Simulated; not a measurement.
# AsRbF6, B3LYP: a self-consistent calculation at fixed positions

Program: an electronic-structure code (development build), plane waves with its own PAW datasets. The cell is a known structure type with other elements put in, at an estimated volume, with no exact symmetry. It was generated, and needn't be a real material.

## Input

Lengths are in Å, energies in eV and positions fractional. Keys for the starting density, mixing and convergence are left out.

```yaml
crystal:
  lattice:
    - [3.68835047, 2.13557477, 2.5353539]
    - [-3.65121216, 2.09735281, 2.51325463]
    - [-0.01453173, -4.23860599, 2.52910315]
  atoms:
    - { symbol: As, position: [0.987652, 0.993756, 0.016728] }
    - { symbol: Rb, position: [0.496707, 0.503355, 0.466543] }
    - { symbol: F, position: [0.724477, 0.772658, 0.108227] }
    - { symbol: F, position: [0.131472, 0.731517, 0.795233] }
    - { symbol: F, position: [0.823212, 0.116958, 0.72757] }
    - { symbol: F, position: [0.309537, 0.235133, 0.901666] }
    - { symbol: F, position: [0.909459, 0.275647, 0.20324] }
    - { symbol: F, position: [0.214537, 0.900745, 0.297316] }
kpoints:
  mp_grid: { grid: [2, 2, 2], shift: [0, 0, 0] }
magnetization:
  spin_polarized: false
scf:
  occupations: { method: fermi_dirac }
hamiltonian:
  pseudopotentials: { kind: paw }
  xc: b3lyp
basis:
  ecutwfc: 420
```

## Result

The hybrid ran on the mesh above. Its free energy and density were then corrected to a 4×4×4 mesh, by adding the change that a BLYP run showed between the two meshes.

- Free energy: -13011.6151 eV per cell, -1626.4519 eV per atom (its zero depends on the PAW datasets)
- Valence electrons: 66
- k-points at the start of the run: 8
- Spin: not polarised

Electrons near each atom are the smooth valence density's integral over a sphere (radii in Å: As 1.40, Rb 1.40, F 0.96). The spheres may overlap, only waves up to 11 Å⁻¹ are summed, and the values aren't ionic charges.

| Atom | Electrons |
|---|---|
| As 1 | 16.35 |
| Rb 2 | 7.47 |
| F 3 | 6.78 |
| F 4 | 6.71 |
| F 5 | 6.76 |
| F 6 | 6.68 |
| F 7 | 6.82 |
| F 8 | 6.74 |

Long-wave Fourier components of the smooth valence density, as its integral over the cell times exp(-iG·r), in electrons:

| h k l | d, Å | Re | Im |
|---|---|---|---|
| 1 0 0 | 4.893 | 16.3 | -0.78 |
| 0 0 1 | 4.873 | 16.9 | -2.57 |
| 0 1 0 | 4.843 | 15.4 | -0.03 |
| 1 0 -1 | 3.686 | 11.6 | 1.81 |
| 1 -1 0 | 3.670 | 14.2 | 0.82 |
| 0 1 -1 | 3.653 | 11.1 | -0.26 |
| 1 0 1 | 3.259 | 17.1 | 1.18 |
| 1 1 0 | 3.252 | 19.0 | 0.10 |
| 0 1 1 | 3.252 | 16.3 | -0.77 |
| 1 -1 -1 | 2.937 | 12.4 | 2.95 |
| 1 1 -1 | 2.929 | 11.5 | 1.82 |
| 1 -1 1 | 2.926 | 11.4 | -2.00 |
| 1 1 1 | 2.526 | -16.0 | 3.46 |
| 2 0 0 | 2.447 | -2.26 | 4.52 |

This state isn't known to be the ground state.
